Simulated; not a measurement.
# Si2TbPCuHf, PBE: a self-consistent calculation at fixed positions

Program: an electronic-structure code (development build), plane waves with its own PAW datasets. The cell is a stack of two films. It was generated, and needn't be a real material.

## Input

Lengths are in Å, energies in eV and positions fractional. Keys for the starting density, mixing and convergence are left out.

```yaml
crystal:
  lattice:
    - [6.082458, -0.0913, -0.043655]
    - [-0.670624, 3.703348, 0.019373]
    - [-0.047532, 0.026517, 6.686586]
  atoms:
    - { symbol: Si, position: [0.995814, 0.217974, 0.247138] }
    - { symbol: Si, position: [0.859005, 0.634562, 0.127708] }
    - { symbol: Tb, position: [0.427646, 0.91352, 0.185511] }
    - { symbol: P, position: [0.994074, 0.522344, 0.808293] }
    - { symbol: Cu, position: [0.417869, 0.523708, 0.804926] }
    - { symbol: Hf, position: [0.772618, 0.006857, 0.618987] }
kpoints:
  mp_grid: { grid: [3, 5, 3], shift: [0.0, 0.5, 0.0] }
magnetization:
  spin_polarized: false
scf:
  occupations: { method: fermi_dirac }
  lower_state_search: "off"
hamiltonian:
  pseudopotentials: { kind: paw }
  xc: pbe
basis:
  ecutwfc: 420
```

## Result

- Free energy: -34311.1679 eV per cell, -5718.5280 eV per atom (its zero depends on the PAW datasets)
- Energy extrapolated to zero smearing: -34310.7007 eV per cell
- Valence electrons: 77
- k-points at the start of the run: 23
- Spin: not polarised

Electrons near each atom are the smooth valence density's integral over a sphere (radii in Å: Si 1.40, Tb 1.40, P 1.39, Cu 1.40, Hf 1.40). The spheres may overlap, only waves up to 11 Å⁻¹ are summed, and the values aren't ionic charges.

| Atom | Electrons |
|---|---|
| Si 1 | 3.61 |
| Si 2 | 3.63 |
| Tb 3 | 16.78 |
| P 4 | 4.58 |
| Cu 5 | 18.22 |
| Hf 6 | 23.76 |

Long-wave Fourier components of the smooth valence density, as its integral over the cell times exp(-iG·r), in electrons:

| h k l | d, Å | Re | Im |
|---|---|---|---|
| 0 0 1 | 6.686 | -0.92 | 15.9 |
| 1 0 0 | 5.968 | -18.0 | 9.41 |
| 1 0 -1 | 4.481 | 0.99 | -19.5 |
| 1 0 1 | 4.425 | -21.3 | -19.1 |
| 0 1 0 | 3.693 | 11.8 | 8.26 |
| 1 -1 0 | 3.452 | -0.45 | 29.0 |
| 0 0 2 | 3.343 | -22.3 | -17.9 |
| 0 1 1 | 3.243 | -12.1 | -8.23 |
| 0 1 -1 | 3.222 | -18.8 | 17.5 |
| 1 -1 -1 | 3.086 | 16.2 | -31.1 |
| 1 -1 1 | 3.050 | -21.2 | 10.6 |
| 2 0 0 | 2.984 | 0.67 | 27.7 |
| 1 0 -2 | 2.932 | -3.79 | 12.4 |
| 1 0 2 | 2.901 | 32.8 | 7.47 |

This state isn't known to be the ground state.
